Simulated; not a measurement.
# Pb3Ca, a composed functional: a self-consistent calculation at fixed positions

Program: an electronic-structure code (development build), plane waves with its own PAW datasets. The cell is a known structure type with other elements put in, at an estimated volume. It was generated, and needn't be a real material.

## Input

Lengths are in Å, energies in eV and positions fractional. Keys for the starting density, mixing and convergence are left out.

```yaml
crystal:
  lattice:
    - [4.811537, 0.0, 0.0]
    - [0.0, 4.811537, 0.0]
    - [0.0, 0.0, 4.811537]
  atoms:
    - { symbol: Pb, position: [0.0, 0.5, 0.5] }
    - { symbol: Pb, position: [0.5, 0.0, 0.5] }
    - { symbol: Pb, position: [0.5, 0.5, 0.0] }
    - { symbol: Ca, position: [0.0, 0.0, 0.0] }
kpoints:
  mp_grid: { grid: [2, 2, 2], shift: [0, 0, 0] }
magnetization:
  spin_polarized: false
scf:
  occupations: { method: fermi_dirac, width: 0.1303 }
hamiltonian:
  pseudopotentials: { kind: paw }
  xc:
    exchange: pbe
    correlation: pbe
    exx: { coeff: 0.452, omega: 0.274 }
basis:
  ecutwfc: 420
```

## Result

The hybrid ran on the mesh above. Its free energy and density were then corrected to a 4×4×4 mesh, by adding the change that a PBE run showed between the two meshes.

- Free energy: -37558.1998 eV per cell, -9389.5500 eV per atom (its zero depends on the PAW datasets)
- Valence electrons: 52
- k-points at the start of the run: 4
- Spin: not polarised

Electrons near each atom are the smooth valence density's integral over a sphere (radii in Å: Pb 1.40, Ca 1.40). The spheres may overlap, only waves up to 11 Å⁻¹ are summed, and the values aren't ionic charges.

| Atom | Electrons |
|---|---|
| Pb 1 | 12.04 |
| Pb 2 | 12.04 |
| Pb 3 | 12.04 |
| Ca 4 | 8.39 |

Long-wave Fourier components of the smooth valence density, as its integral over the cell times exp(-iG·r), in electrons:

| h k l | d, Å | Re | Im |
|---|---|---|---|
| 0 0 1 | 4.811 | -3.15 | 0.00 |
| 0 1 0 | 4.811 | -3.15 | 0.00 |
| 1 0 0 | 4.811 | -3.15 | 0.00 |
| 0 1 1 | 3.402 | -2.40 | 0.00 |
| 0 1 -1 | 3.402 | -2.40 | 0.00 |
| 1 0 1 | 3.402 | -2.40 | 0.00 |
| 1 0 -1 | 3.402 | -2.40 | 0.00 |
| 1 1 0 | 3.402 | -2.40 | 0.00 |
| 1 -1 0 | 3.402 | -2.40 | 0.00 |
| 1 1 1 | 2.778 | 25.8 | 0.00 |
| 1 1 -1 | 2.778 | 25.8 | 0.00 |
| 1 -1 1 | 2.778 | 25.8 | 0.00 |
| 1 -1 -1 | 2.778 | 25.8 | 0.00 |
| 0 0 2 | 2.406 | 21.6 | 0.00 |

This state isn't known to be the ground state.
